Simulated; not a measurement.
# KF3Pb, PBEsol: a self-consistent calculation at fixed positions

Program: an electronic-structure code (development build), plane waves with its own PAW datasets. The cell is disordered. It was generated, and needn't be a real material.

## Input

Lengths are in Å, energies in eV and positions fractional. Keys for the starting density, mixing and convergence are left out.

```yaml
crystal:
  lattice:
    - [5.285232, -0.689211, 0.035238]
    - [0.074945, 4.399992, -0.486183]
    - [0.131583, -0.565286, 4.801414]
  atoms:
    - { symbol: K, position: [0.540436, 0.338167, 0.514474] }
    - { symbol: F, position: [0.0783, 0.332408, 0.214361] }
    - { symbol: F, position: [0.342524, 0.731869, 0.17674] }
    - { symbol: F, position: [0.840508, 0.524573, 0.043102] }
    - { symbol: Pb, position: [0.002074, 0.941518, 0.756736] }
kpoints:
  mp_grid: { grid: [4, 4, 4], shift: [0.5, 0.5, 0.5] }
magnetization:
  spin_polarized: false
scf:
  occupations: { method: gaussian, width: 0.0591 }
  lower_state_search: "off"
hamiltonian:
  pseudopotentials: { kind: paw }
  xc: pbesol
basis:
  ecutwfc: 420
```

## Result

- Free energy: -15670.7866 eV per cell, -3134.1573 eV per atom (its zero depends on the PAW datasets)
- Energy extrapolated to zero smearing: -15670.7866 eV per cell
- Valence electrons: 44
- k-points at the start of the run: 32
- Spin: not polarised

Electrons near each atom are the smooth valence density's integral over a sphere (radii in Å: K 1.40, F 0.96, Pb 1.40). The spheres may overlap, only waves up to 11 Å⁻¹ are summed, and the values aren't ionic charges.

| Atom | Electrons |
|---|---|
| K 1 | 7.80 |
| F 2 | 6.59 |
| F 3 | 6.57 |
| F 4 | 6.58 |
| Pb 5 | 11.66 |

Long-wave Fourier components of the smooth valence density, as its integral over the cell times exp(-iG·r), in electrons:

| h k l | d, Å | Re | Im |
|---|---|---|---|
| 1 0 0 | 5.295 | 9.68 | -1.50 |
| 0 0 1 | 4.711 | 4.34 | -3.21 |
| 0 1 0 | 4.291 | -4.40 | -0.15 |
| 0 1 -1 | 3.592 | -1.21 | -5.25 |
| 1 0 1 | 3.563 | 2.59 | 5.70 |
| 1 -1 0 | 3.518 | 2.60 | -4.37 |
| 1 0 -1 | 3.478 | 14.4 | -4.42 |
| 1 1 0 | 3.175 | 7.78 | -3.57 |
| 1 -1 1 | 3.130 | 5.35 | 14.7 |
| 0 1 1 | 2.872 | -4.90 | 17.2 |
| 1 1 -1 | 2.836 | 3.27 | -16.7 |
| 2 0 0 | 2.647 | 9.08 | 2.72 |
| 1 -1 -1 | 2.585 | -14.0 | -7.89 |
| 1 1 1 | 2.468 | -12.6 | -0.92 |

This state isn't known to be the ground state.
